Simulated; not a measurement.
# ErAg2Ga, a composed functional: a self-consistent calculation at fixed positions

Program: an electronic-structure code (development build), plane waves with its own PAW datasets. The cell is a known structure type with other elements put in, then strained and with its atoms displaced. It was generated, and needn't be a real material.

## Input

Lengths are in Å, energies in eV and positions fractional. Keys for the starting density, mixing and convergence are left out.

```yaml
crystal:
  lattice:
    - [0.01361, 3.403604, 3.469566]
    - [3.469183, 0.012967, 3.470208]
    - [3.477039, 3.412102, 0.005112]
  atoms:
    - { symbol: Er, position: [0.995266, 0.006056, 0.020069] }
    - { symbol: Ag, position: [0.230043, 0.254883, 0.281396] }
    - { symbol: Ag, position: [0.743074, 0.728892, 0.769821] }
    - { symbol: Ga, position: [0.505326, 0.533481, 0.494816] }
kpoints:
  mp_grid: { grid: [5, 5, 5], shift: [0.5, 0.0, 0.0] }
magnetization:
  spin_polarized: false
scf:
  occupations: { method: fermi_dirac }
  lower_state_search: "off"
hamiltonian:
  pseudopotentials: { kind: paw }
  xc:
    exchange: { pbe: { weight: 1.0, kappa: 0.665, mu: 0.2605 } }
    correlation: pbesol
basis:
  ecutwfc: 420
```

## Result

- Free energy: -31202.9947 eV per cell, -7800.7487 eV per atom (its zero depends on the PAW datasets)
- Energy extrapolated to zero smearing: -31202.6926 eV per cell
- Valence electrons: 73
- k-points at the start of the run: 63
- Spin: not polarised

Electrons near each atom are the smooth valence density's integral over a sphere (radii in Å: Er 1.40, Ag 1.40, Ga 1.40). The spheres may overlap, only waves up to 11 Å⁻¹ are summed, and the values aren't ionic charges.

| Atom | Electrons |
|---|---|
| Er 1 | 20.05 |
| Ag 2 | 18.12 |
| Ag 3 | 18.12 |
| Ga 4 | 11.89 |

Long-wave Fourier components of the smooth valence density, as its integral over the cell times exp(-iG·r), in electrons:

| h k l | d, Å | Re | Im |
|---|---|---|---|
| 1 1 1 | 3.990 | 8.94 | -0.16 |
| 0 0 1 | 3.982 | 5.35 | -2.29 |
| 0 1 0 | 3.970 | 4.33 | 1.40 |
| 1 0 0 | 3.969 | 7.75 | 0.95 |
| 1 1 0 | 3.467 | -2.17 | -6.25 |
| 0 1 1 | 3.466 | -2.16 | -1.30 |
| 1 0 1 | 3.401 | -2.10 | 0.58 |
| 1 2 1 | 2.453 | 40.6 | -4.89 |
| 1 0 -1 | 2.449 | 40.9 | 6.55 |
| 1 1 2 | 2.435 | 40.5 | -8.51 |
| 2 1 1 | 2.430 | 41.1 | -1.98 |
| 0 1 -1 | 2.426 | 40.6 | 3.60 |
| 1 -1 0 | 2.420 | 41.0 | 2.93 |
| 1 2 2 | 2.091 | 0.33 | -0.01 |

This state isn't known to be the ground state.
